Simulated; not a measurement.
# CdBa2, a composed functional: a self-consistent calculation at fixed positions

Program: an electronic-structure code (development build), plane waves with its own PAW datasets. The cell matches entry 1542138 of the Crystallography Open Database, at 0.992 times its volume per atom.

## Input

Lengths are in Å, energies in eV and positions fractional. Keys for the starting density, mixing and convergence are left out.

```yaml
crystal:
  lattice:
    - [0.0, 4.260962, 0.0]
    - [4.260962, 0.0, 0.0]
    - [2.130481, 2.130481, -7.580363]
  atoms:
    - { symbol: Cd, position: [0.0, 0.0, 0.0] }
    - { symbol: Ba, position: [0.37, 0.37, 0.26] }
    - { symbol: Ba, position: [0.63, 0.63, 0.74] }
kpoints:
  mp_grid: { grid: [5, 5, 3], shift: [0.5, 0.5, 0.5] }
magnetization:
  spin_polarized: false
scf:
  occupations: { method: cold, width: 0.0289 }
  lower_state_search: "off"
hamiltonian:
  pseudopotentials: { kind: paw }
  xc: { exchange: b88, correlation: pbe }
basis:
  ecutwfc: 420
```

## Result

- Free energy: -20220.6640 eV per cell, -6740.2213 eV per atom (its zero depends on the PAW datasets)
- Energy extrapolated to zero smearing: -20220.6641 eV per cell
- Valence electrons: 40
- k-points at the start of the run: 24
- Spin: not polarised

Electrons near each atom are the smooth valence density's integral over a sphere (radii in Å: Cd 1.40, Ba 1.40). The spheres may overlap, only waves up to 11 Å⁻¹ are summed, and the values aren't ionic charges.

| Atom | Electrons |
|---|---|
| Cd 1 | 18.73 |
| Ba 2 | 7.36 |
| Ba 3 | 7.36 |

Long-wave Fourier components of the smooth valence density, as its integral over the cell times exp(-iG·r), in electrons:

| h k l | d, Å | Re | Im |
|---|---|---|---|
| 0 0 1 | 7.580 | 17.7 | 0.00 |
| 0 1 0 | 4.102 | 8.76 | 0.00 |
| 0 1 1 | 4.102 | 8.77 | 0.00 |
| 1 0 0 | 4.102 | 8.76 | 0.00 |
| 1 0 1 | 4.102 | 8.77 | 0.00 |
| 0 0 2 | 3.790 | 5.81 | 0.00 |
| 0 1 2 | 3.258 | 20.1 | 0.00 |
| 0 1 -1 | 3.258 | 20.1 | 0.00 |
| 1 0 2 | 3.258 | 20.1 | 0.00 |
| 1 0 -1 | 3.258 | 20.1 | 0.00 |
| 1 1 1 | 3.013 | 20.4 | 0.00 |
| 1 -1 0 | 3.013 | 20.4 | 0.00 |
| 1 1 0 | 2.800 | 12.3 | 0.00 |
| 1 1 2 | 2.800 | 12.3 | 0.00 |

This state isn't known to be the ground state.
